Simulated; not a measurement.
# Dy2Cs2Au2Te6, PBE: a self-consistent calculation at fixed positions

Program: an electronic-structure code (development build), plane waves with its own PAW datasets. The cell is a known structure type with other elements put in, then strained and with its atoms displaced. It was generated, and needn't be a real material.

## Input

Lengths are in Å, energies in eV and positions fractional. Keys for the starting density, mixing and convergence are left out.

```yaml
crystal:
  lattice:
    - [4.363085, 0.019105, 0.038698]
    - [2.1459, -8.335591, -0.060865]
    - [-0.101107, -0.112336, -11.466101]
  atoms:
    - { symbol: Dy, position: [0.979966, 0.975147, 0.008275] }
    - { symbol: Dy, position: [0.991742, 0.002524, 0.492994] }
    - { symbol: Cs, position: [0.715162, 0.53137, 0.751649] }
    - { symbol: Cs, position: [0.2321, 0.486018, 0.245098] }
    - { symbol: Au, position: [0.445508, 0.086171, 0.759871] }
    - { symbol: Au, position: [0.574346, 0.918215, 0.249419] }
    - { symbol: Te, position: [0.37798, 0.232305, 0.940253] }
    - { symbol: Te, position: [0.608017, 0.774731, 0.450799] }
    - { symbol: Te, position: [0.643707, 0.752441, 0.048517] }
    - { symbol: Te, position: [0.363445, 0.24495, 0.555721] }
    - { symbol: Te, position: [0.066524, 0.884714, 0.739034] }
    - { symbol: Te, position: [0.914588, 0.136144, 0.246222] }
kpoints:
  mp_grid: { grid: [4, 2, 2], shift: [0.0, 0.5, 0.0] }
magnetization:
  spin_polarized: false
scf:
  occupations: { method: cold, width: 0.1103 }
  lower_state_search: "off"
hamiltonian:
  pseudopotentials: { kind: paw }
  xc: pbe
basis:
  ecutwfc: 420
```

## Result

- Free energy: -100732.4589 eV per cell, -8394.3716 eV per atom (its zero depends on the PAW datasets)
- Energy extrapolated to zero smearing: -100732.4773 eV per cell
- Valence electrons: 192
- k-points at the start of the run: 8
- Spin: not polarised

Electrons near each atom are the smooth valence density's integral over a sphere (radii in Å: Dy 1.40, Cs 1.40, Au 1.40, Te 1.40). The spheres may overlap, only waves up to 11 Å⁻¹ are summed, and the values aren't ionic charges.

| Atom | Electrons |
|---|---|
| Dy 1 | 17.93 |
| Dy 2 | 17.94 |
| Cs 3 | 6.69 |
| Cs 4 | 6.70 |
| Au 5 | 18.02 |
| Au 6 | 17.91 |
| Te 7 | 14.26 |
| Te 8 | 14.23 |
| Te 9 | 14.26 |
| Te 10 | 14.16 |
| Te 11 | 14.19 |
| Te 12 | 14.19 |

Long-wave Fourier components of the smooth valence density, as its integral over the cell times exp(-iG·r), in electrons:

| h k l | d, Å | Re | Im |
|---|---|---|---|
| 0 0 1 | 11.463 | 0.71 | -0.30 |
| 0 1 0 | 8.344 | 77.9 | 1.54 |
| 0 1 1 | 6.809 | 13.0 | 1.44 |
| 0 1 -1 | 6.685 | -14.8 | 2.61 |
| 0 0 2 | 5.732 | 4.21 | -0.54 |
| 0 1 2 | 4.767 | 4.00 | 6.47 |
| 0 1 -2 | 4.682 | -0.88 | 3.31 |
| 1 0 0 | 4.229 | -8.85 | 5.21 |
| 1 1 0 | 4.212 | -13.9 | 6.67 |
| 0 2 0 | 4.172 | 6.45 | 3.47 |
| 1 0 -1 | 3.996 | -24.1 | 7.52 |
| 1 1 -1 | 3.969 | 8.33 | 5.30 |
| 0 2 1 | 3.945 | 6.48 | -2.10 |
| 1 0 1 | 3.940 | 23.2 | -0.01 |

This state isn't known to be the ground state.
